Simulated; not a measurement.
# Ir4Si4Lu4, a composed functional: a self-consistent calculation at fixed positions

Program: an electronic-structure code (development build), plane waves with its own PAW datasets. The cell is a crystal's, with a point defect. It was generated, and needn't be a real material.

## Input

Lengths are in Å, energies in eV and positions fractional. Keys for the starting density, mixing and convergence are left out.

```yaml
crystal:
  lattice:
    - [6.756683, -0.011639, 0.009744]
    - [-0.007237, 4.225785, 0.012819]
    - [0.010897, 0.023055, 7.604111]
  atoms:
    - { symbol: Ir, position: [0.34885, 0.257907, 0.426041] }
    - { symbol: Ir, position: [0.155244, 0.756781, 0.930944] }
    - { symbol: Si, position: [0.846449, 0.247822, 0.062968] }
    - { symbol: Ir, position: [0.649603, 0.7406, 0.566005] }
    - { symbol: Lu, position: [0.002599, 0.265011, 0.694614] }
    - { symbol: Lu, position: [0.493256, 0.733463, 0.189865] }
    - { symbol: Lu, position: [0.492522, 0.2469, 0.819811] }
    - { symbol: Lu, position: [0.01165, 0.75444, 0.311411] }
    - { symbol: Si, position: [0.195443, 0.245642, 0.11285] }
    - { symbol: Si, position: [0.29986, 0.757368, 0.618816] }
    - { symbol: Ir, position: [0.711282, 0.255481, 0.382332] }
    - { symbol: Si, position: [0.794758, 0.754106, 0.890449] }
kpoints:
  mp_grid: { grid: [3, 4, 3], shift: [0.5, 0.5, 0.0] }
magnetization:
  spin_polarized: false
scf:
  occupations: { method: fermi_dirac }
  lower_state_search: "off"
hamiltonian:
  pseudopotentials: { kind: paw }
  xc: { exchange: { rpw86: 0.35, rpbe: 0.65 }, correlation: lda }
basis:
  ecutwfc: 420
```

## Result

- Free energy: -110266.2538 eV per cell, -9188.8545 eV per atom (its zero depends on the PAW datasets)
- Energy extrapolated to zero smearing: -110266.1068 eV per cell
- Valence electrons: 184
- k-points at the start of the run: 18
- Spin: not polarised

Electrons near each atom are the smooth valence density's integral over a sphere (radii in Å: Ir 1.40, Si 1.40, Lu 1.40). The spheres may overlap, only waves up to 11 Å⁻¹ are summed, and the values aren't ionic charges.

| Atom | Electrons |
|---|---|
| Ir 1 | 16.14 |
| Ir 2 | 16.17 |
| Si 3 | 3.54 |
| Ir 4 | 16.15 |
| Lu 5 | 22.96 |
| Lu 6 | 23.00 |
| Lu 7 | 22.94 |
| Lu 8 | 22.96 |
| Si 9 | 3.71 |
| Si 10 | 3.71 |
| Ir 11 | 16.24 |
| Si 12 | 3.63 |

Long-wave Fourier components of the smooth valence density, as its integral over the cell times exp(-iG·r), in electrons:

| h k l | d, Å | Re | Im |
|---|---|---|---|
| 0 0 1 | 7.604 | -18.1 | -3.98 |
| 1 0 0 | 6.757 | -10.2 | -2.40 |
| 1 0 1 | 5.058 | -2.11 | -11.4 |
| 1 0 -1 | 5.043 | -7.37 | -22.4 |
| 0 1 0 | 4.226 | -4.10 | 0.02 |
| 0 0 2 | 3.802 | -29.0 | 21.7 |
| 0 1 1 | 3.703 | 45.1 | 15.2 |
| 0 1 -1 | 3.684 | -41.4 | 14.1 |
| 1 -1 0 | 3.588 | -1.35 | -8.57 |
| 1 1 0 | 3.577 | 4.30 | 6.77 |
| 2 0 0 | 3.378 | 47.8 | -13.5 |
| 1 0 2 | 3.317 | 1.81 | -0.22 |
| 1 0 -2 | 3.309 | -13.4 | -2.33 |
| 1 -1 -1 | 3.250 | -9.02 | -4.93 |

This state isn't known to be the ground state.
